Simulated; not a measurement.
# As4H2, PBE: a self-consistent calculation at fixed positions

Program: an electronic-structure code (development build), plane waves with its own PAW datasets. The cell is disordered. It was generated, and needn't be a real material.

## Input

Lengths are in Å, energies in eV and positions fractional. Keys for the starting density, mixing and convergence are left out.

```yaml
crystal:
  lattice:
    - [3.99197, 0.382928, -0.880502]
    - [0.968003, 5.190045, 0.032411]
    - [0.565713, 0.507103, 4.458586]
  atoms:
    - { symbol: As, position: [0.982065, 0.591042, 0.964302] }
    - { symbol: As, position: [0.288146, 0.323878, 0.522902] }
    - { symbol: As, position: [0.369123, 0.94652, 0.037267] }
    - { symbol: As, position: [0.903161, 0.96549, 0.449792] }
    - { symbol: H, position: [0.82956, 0.027855, 0.906586] }
    - { symbol: H, position: [0.74938, 0.321047, 0.781389] }
kpoints:
  mp_grid: { grid: [5, 4, 4], shift: [0.5, 0.5, 0.5] }
magnetization:
  spin_polarized: false
scf:
  occupations: { method: fermi_dirac }
  lower_state_search: "off"
hamiltonian:
  pseudopotentials: { kind: paw }
  xc: pbe
basis:
  ecutwfc: 420
```

## Result

- Free energy: -19452.3737 eV per cell, -3242.0623 eV per atom (its zero depends on the PAW datasets)
- Energy extrapolated to zero smearing: -19452.3273 eV per cell
- Valence electrons: 62
- k-points at the start of the run: 40
- Spin: not polarised

Electrons near each atom are the smooth valence density's integral over a sphere (radii in Å: As 1.40, H 0.66). The spheres may overlap, only waves up to 11 Å⁻¹ are summed, and the values aren't ionic charges.

| Atom | Electrons |
|---|---|
| As 1 | 13.83 |
| As 2 | 13.81 |
| As 3 | 13.86 |
| As 4 | 13.83 |
| H 5 | 0.57 |
| H 6 | 0.54 |

Long-wave Fourier components of the smooth valence density, as its integral over the cell times exp(-iG·r), in electrons:

| h k l | d, Å | Re | Im |
|---|---|---|---|
| 0 1 0 | 5.014 | 8.45 | 1.52 |
| 0 0 1 | 4.445 | 0.92 | -0.90 |
| 1 0 0 | 3.925 | 10.7 | -10.4 |
| 0 1 1 | 3.642 | -1.39 | 8.27 |
| 1 1 0 | 3.630 | -14.2 | 10.3 |
| 1 0 -1 | 3.139 | -2.49 | -2.39 |
| 0 1 -1 | 3.080 | -5.65 | 23.1 |
| 1 1 1 | 2.822 | -12.3 | -20.2 |
| 1 1 -1 | 2.801 | -8.88 | -13.5 |
| 1 0 1 | 2.778 | -1.77 | -0.22 |
| 1 -1 0 | 2.737 | 1.92 | -4.38 |
| 1 -1 -1 | 2.540 | -31.6 | -12.9 |
| 0 2 0 | 2.507 | 13.3 | 8.36 |
| 1 2 0 | 2.451 | 15.9 | -5.16 |

This state isn't known to be the ground state.
